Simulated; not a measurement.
# FeO6MoBa2, PBE +U: a self-consistent calculation at fixed positions

Program: an electronic-structure code (development build), plane waves with its own PAW datasets. The cell is a known structure type with other elements put in, at an estimated volume. It was generated, and needn't be a real material.

## Input

Lengths are in Å, energies in eV and positions fractional. Keys for the starting density, mixing and convergence are left out.

```yaml
crystal:
  lattice:
    - [0.0, 4.031441, 4.031441]
    - [4.031441, 0.0, 4.031441]
    - [4.031441, 4.031441, 0.0]
  atoms:
    - { symbol: Fe, position: [0.0, 0.0, 0.0], spin: 4.0 }
    - { symbol: O, position: [0.7357, 0.2643, 0.2643] }
    - { symbol: O, position: [0.2643, 0.7357, 0.2643] }
    - { symbol: O, position: [0.2643, 0.7357, 0.7357] }
    - { symbol: O, position: [0.7357, 0.2643, 0.7357] }
    - { symbol: O, position: [0.2643, 0.2643, 0.7357] }
    - { symbol: O, position: [0.7357, 0.7357, 0.2643] }
    - { symbol: Mo, position: [0.5, 0.5, 0.5], spin: 2.0 }
    - { symbol: Ba, position: [0.25, 0.25, 0.25] }
    - { symbol: Ba, position: [0.75, 0.75, 0.75] }
kpoints:
  mp_grid: { grid: [4, 4, 4], shift: [0.0, 0.0, 0.0] }
magnetization:
  spin_polarized: true
scf:
  occupations: { method: fermi_dirac }
hamiltonian:
  pseudopotentials: { kind: paw }
  xc: pbe
  hubbard:
    sites: [{ species: Fe, l: d, u_eff: 4.92 }]
    projectors: all-electron-ortho-atomic
total_charge: -1
basis:
  ecutwfc: 420
```

## Result

- Free energy: -24733.1765 eV per cell, -2473.3176 eV per atom (its zero depends on the PAW datasets)
- Energy extrapolated to zero smearing: -24733.1278 eV per cell
- Valence electrons: 87
- k-points at the start of the run: 36 (the crystal's symmetry wasn't imposed)
- Spin: collinear
- Total spin moment of the cell: about 3.0 μB

Electrons near each atom are the smooth valence density's integral over a sphere (radii in Å: Fe 1.40, O 0.95, Mo 1.40, Ba 1.40). The spheres may overlap, only waves up to 11 Å⁻¹ are summed, and the values aren't ionic charges. The spin moments are the program's own, from other spheres that don't overlap.

| Atom | Electrons | Spin moment, μB |
|---|---|---|
| Fe 1 | 15.49 | 3.40 |
| O 2 | 5.78 | 0.02 |
| O 3 | 5.78 | 0.02 |
| O 4 | 5.78 | 0.02 |
| O 5 | 5.78 | 0.02 |
| O 6 | 5.78 | 0.02 |
| O 7 | 5.78 | 0.02 |
| Mo 8 | 14.19 | -0.38 |
| Ba 9 | 7.47 | -0.01 |
| Ba 10 | 7.47 | -0.01 |

Eigenvalues of the Hubbard occupation matrices (spin up; spin down):

- Fe 1 3d: 0.99 0.99 0.99 1.00 1.00; 0.08 0.08 0.09 0.11 0.97

Long-wave Fourier components of the smooth valence density, as its integral over the cell times exp(-iG·r), in electrons:

| h k l | d, Å | Re | Im |
|---|---|---|---|
| 0 0 1 | 4.655 | 0.16 | 0.00 |
| 0 1 0 | 4.655 | 0.16 | 0.00 |
| 1 0 0 | 4.655 | 0.16 | 0.00 |
| 1 1 1 | 4.655 | 0.16 | 0.00 |
| 0 1 1 | 4.031 | 22.6 | 0.00 |
| 1 0 1 | 4.031 | 22.5 | 0.00 |
| 1 1 0 | 4.031 | 22.5 | 0.00 |
| 0 1 -1 | 2.851 | 15.9 | 0.00 |
| 1 0 -1 | 2.851 | 15.9 | 0.00 |
| 1 1 2 | 2.851 | 15.9 | 0.00 |
| 1 2 1 | 2.851 | 15.9 | 0.00 |
| 1 -1 0 | 2.851 | 15.9 | 0.00 |
| 2 1 1 | 2.851 | 15.9 | 0.00 |
| 0 1 2 | 2.431 | 4.79 | 0.00 |

This state isn't known to be the ground state.
